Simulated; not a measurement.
# EuSi3Sr, HSE06: a self-consistent calculation at fixed positions

Program: an electronic-structure code (development build), plane waves with its own PAW datasets. The cell is a known structure type with other elements put in, at an estimated volume. It was generated, and needn't be a real material.

## Input

Lengths are in Å, energies in eV and positions fractional. Keys for the starting density, mixing and convergence are left out.

```yaml
crystal:
  lattice:
    - [0.0, 4.612023, 0.0]
    - [4.612023, 0.0, 0.0]
    - [2.306011, 2.306011, -5.298759]
  atoms:
    - { symbol: Eu, position: [0.0, 0.0, 0.0], spin: 7.0 }
    - { symbol: Si, position: [0.7615, 0.2615, 0.477], spin: 0.0 }
    - { symbol: Si, position: [0.2615, 0.7615, 0.477], spin: 0.0 }
    - { symbol: Sr, position: [0.6553, 0.6553, 0.6894], spin: 0.0 }
    - { symbol: Si, position: [0.4112, 0.4112, 0.1776], spin: 0.0 }
kpoints:
  mp_grid: { grid: [3, 3, 2], shift: [0, 0, 0] }
magnetization:
  spin_polarized: true
scf:
  occupations: { method: fermi_dirac }
hamiltonian:
  pseudopotentials: { kind: paw }
  xc: hse06
basis:
  ecutwfc: 420
```

## Result

The hybrid ran on the mesh above. Its free energy and density were then corrected to a 4×4×4 mesh, by adding the change that a PBE run showed between the two meshes.

- Free energy: -14220.5042 eV per cell, -2844.1008 eV per atom (its zero depends on the PAW datasets)
- Valence electrons: 39
- Spin: collinear
- Total spin moment of the cell: about 7.3 μB

Electrons near each atom are the smooth valence density's integral over a sphere (radii in Å: Eu 1.40, Si 1.40, Sr 1.40). The spheres may overlap, only waves up to 11 Å⁻¹ are summed, and the values aren't ionic charges. The spin moments are the program's own, from other spheres that don't overlap.

| Atom | Electrons | Spin moment, μB |
|---|---|---|
| Eu 1 | 14.82 | 6.97 |
| Si 2 | 3.22 | -0.01 |
| Si 3 | 3.22 | -0.01 |
| Sr 4 | 8.64 | 0.01 |
| Si 5 | 3.07 | 0.02 |

Long-wave Fourier components of the smooth valence density, as its integral over the cell times exp(-iG·r), in electrons:

| h k l | d, Å | Re | Im |
|---|---|---|---|
| 0 0 1 | 5.299 | 6.76 | 3.78 |
| 0 1 0 | 4.229 | 6.94 | 4.36 |
| 0 1 1 | 4.229 | 6.94 | -4.37 |
| 1 0 0 | 4.229 | 6.94 | 4.36 |
| 1 0 1 | 4.229 | 6.94 | -4.37 |
| 1 1 1 | 3.261 | 14.1 | 0.00 |
| 1 -1 0 | 3.261 | 14.2 | 0.00 |
| 0 1 2 | 2.804 | 13.3 | -0.08 |
| 0 1 -1 | 2.804 | 13.3 | 0.08 |
| 1 0 2 | 2.804 | 13.3 | -0.08 |
| 1 0 -1 | 2.804 | 13.3 | 0.08 |
| 1 1 0 | 2.777 | 9.52 | -3.38 |
| 1 1 2 | 2.777 | 9.50 | 3.39 |
| 1 -1 1 | 2.777 | 9.51 | 3.39 |

This state isn't known to be the ground state.
